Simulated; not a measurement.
# F8Li4Cs4, r2SCAN: a self-consistent calculation at fixed positions

Program: an electronic-structure code (development build), plane waves with its own PAW datasets. The cell is strained, with displaced atoms. It was generated, and needn't be a real material.

## Input

Lengths are in Å, energies in eV and positions fractional. Keys for the starting density, mixing and convergence are left out.

```yaml
crystal:
  lattice:
    - [5.933872, 0.175545, -0.003975]
    - [2.796941, -5.803479, 0.072955]
    - [0.119585, 0.108699, -8.100701]
  atoms:
    - { symbol: F, position: [0.660751, 0.673898, 0.743955] }
    - { symbol: F, position: [0.358946, 0.316149, 0.248389] }
    - { symbol: Li, position: [0.457011, 0.593174, 0.639705] }
    - { symbol: Li, position: [0.966827, 0.573319, 0.861363] }
    - { symbol: Li, position: [0.541499, 0.422802, 0.354395] }
    - { symbol: Li, position: [0.04292, 0.422339, 0.133704] }
    - { symbol: Cs, position: [0.648492, 0.192068, 0.931047] }
    - { symbol: Cs, position: [0.155954, 0.174875, 0.574333] }
    - { symbol: Cs, position: [0.332109, 0.814744, 0.076929] }
    - { symbol: Cs, position: [0.846019, 0.817564, 0.42283] }
    - { symbol: F, position: [0.151532, 0.700873, 0.74629] }
    - { symbol: F, position: [0.851377, 0.305228, 0.247263] }
    - { symbol: F, position: [0.601477, 0.286734, 0.571554] }
    - { symbol: F, position: [0.113476, 0.302192, 0.9179] }
    - { symbol: F, position: [0.408081, 0.701815, 0.425221] }
    - { symbol: F, position: [0.887792, 0.711847, 0.07725] }
kpoints:
  mp_grid: { grid: [4, 3, 3], shift: [0.5, 0.0, 0.0] }
magnetization:
  spin_polarized: false
scf:
  occupations: { method: fermi_dirac, width: 0.0132 }
  lower_state_search: "off"
hamiltonian:
  pseudopotentials: { kind: paw }
  xc: r2scan
basis:
  ecutwfc: 500
```

## Result

- Free energy: -30066.9386 eV per cell, -1879.1837 eV per atom (its zero depends on the PAW datasets)
- Energy extrapolated to zero smearing: -30066.9386 eV per cell
- Valence electrons: 104
- k-points at the start of the run: 18
- Spin: not polarised

Electrons near each atom are the smooth valence density's integral over a sphere (radii in Å: F 0.96, Li 1.40, Cs 1.40). The spheres may overlap, only waves up to 11 Å⁻¹ are summed, and the values aren't ionic charges.

| Atom | Electrons |
|---|---|
| F 1 | 6.74 |
| F 2 | 6.74 |
| Li 3 | 4.57 |
| Li 4 | 4.54 |
| Li 5 | 4.79 |
| Li 6 | 4.22 |
| Cs 7 | 6.69 |
| Cs 8 | 6.69 |
| Cs 9 | 6.69 |
| Cs 10 | 6.70 |
| F 11 | 6.73 |
| F 12 | 6.73 |
| F 13 | 6.74 |
| F 14 | 6.77 |
| F 15 | 6.76 |
| F 16 | 6.75 |

Long-wave Fourier components of the smooth valence density, as its integral over the cell times exp(-iG·r), in electrons:

| h k l | d, Å | Re | Im |
|---|---|---|---|
| 0 0 1 | 8.099 | -0.27 | -0.39 |
| 0 1 0 | 5.882 | -15.7 | 0.11 |
| 1 0 0 | 5.420 | -0.52 | 0.12 |
| 1 1 0 | 5.173 | 1.18 | 0.63 |
| 0 1 -1 | 4.819 | 6.08 | -0.34 |
| 0 1 1 | 4.702 | -7.73 | -0.86 |
| 1 0 1 | 4.557 | 14.3 | 0.25 |
| 1 0 -1 | 4.453 | 12.4 | -1.36 |
| 1 1 1 | 4.362 | -13.0 | 0.32 |
| 1 1 -1 | 4.357 | -14.9 | 1.81 |
| 0 0 2 | 4.049 | -1.11 | -1.00 |
| 0 1 -2 | 3.376 | 9.10 | 0.65 |
| 1 -1 0 | 3.361 | 1.08 | -1.28 |
| 0 1 2 | 3.296 | 10.9 | -0.95 |

This state isn't known to be the ground state.
